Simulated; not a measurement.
# Au4Pb2As4, r2SCAN: a self-consistent calculation at fixed positions

Program: an electronic-structure code (development build), plane waves with its own PAW datasets. The cell is a known structure type with other elements put in, at an estimated volume, with no exact symmetry. It was generated, and needn't be a real material.

## Input

Lengths are in Å, energies in eV and positions fractional. Keys for the starting density, mixing and convergence are left out.

```yaml
crystal:
  lattice:
    - [3.17845364, -0.01359487, -0.02809339]
    - [1.61310972, -5.69216832, -0.05434635]
    - [0.09738004, -0.07951393, -11.0586461]
  atoms:
    - { symbol: Au, position: [0.240945, 0.551933, 0.751778] }
    - { symbol: Au, position: [0.769053, 0.456151, 0.243981] }
    - { symbol: Au, position: [0.99482, 0.003, 0.995821] }
    - { symbol: Au, position: [0.006785, 0.990354, 0.502963] }
    - { symbol: Pb, position: [0.468576, 0.047045, 0.753846] }
    - { symbol: Pb, position: [0.510202, 0.953257, 0.251464] }
    - { symbol: As, position: [0.200223, 0.609924, 0.95348] }
    - { symbol: As, position: [0.779384, 0.414462, 0.458842] }
    - { symbol: As, position: [0.781715, 0.39679, 0.047766] }
    - { symbol: As, position: [0.217613, 0.592801, 0.537837] }
kpoints:
  mp_grid: { grid: [6, 3, 2], shift: [0.5, 0.0, 0.5] }
magnetization:
  spin_polarized: false
scf:
  occupations: { method: gaussian, width: 0.0136 }
  lower_state_search: "off"
hamiltonian:
  pseudopotentials: { kind: paw }
  xc: r2scan
basis:
  ecutwfc: 500
```

## Result

- Free energy: -95950.5495 eV per cell, -9595.0550 eV per atom (its zero depends on the PAW datasets)
- Energy extrapolated to zero smearing: -95950.5492 eV per cell
- Valence electrons: 164
- k-points at the start of the run: 18
- Spin: not polarised

Electrons near each atom are the smooth valence density's integral over a sphere (radii in Å: Au 1.40, Pb 1.40, As 1.40). The spheres may overlap, only waves up to 11 Å⁻¹ are summed, and the values aren't ionic charges.

| Atom | Electrons |
|---|---|
| Au 1 | 18.15 |
| Au 2 | 18.20 |
| Au 3 | 18.14 |
| Au 4 | 18.06 |
| Pb 5 | 12.01 |
| Pb 6 | 12.00 |
| As 7 | 14.98 |
| As 8 | 15.12 |
| As 9 | 15.03 |
| As 10 | 15.26 |

Long-wave Fourier components of the smooth valence density, as its integral over the cell times exp(-iG·r), in electrons:

| h k l | d, Å | Re | Im |
|---|---|---|---|
| 0 0 1 | 11.056 | 0.72 | 0.43 |
| 0 1 0 | 5.685 | -19.5 | 2.41 |
| 0 0 2 | 5.528 | 22.1 | 0.44 |
| 0 1 1 | 5.085 | -9.77 | -0.17 |
| 0 1 -1 | 5.027 | 12.2 | -2.95 |
| 0 1 2 | 3.992 | 2.57 | 2.18 |
| 0 1 -2 | 3.936 | 7.40 | -0.53 |
| 0 0 3 | 3.686 | -4.80 | 1.09 |
| 0 1 3 | 3.113 | -10.6 | 1.74 |
| 0 1 -3 | 3.073 | 18.5 | -3.09 |
| 1 1 0 | 3.067 | 29.5 | -0.70 |
| 1 0 0 | 3.054 | 20.0 | -0.86 |
| 1 1 1 | 2.972 | -34.3 | 1.43 |
| 1 0 1 | 2.954 | 36.4 | 1.63 |

This state isn't known to be the ground state.
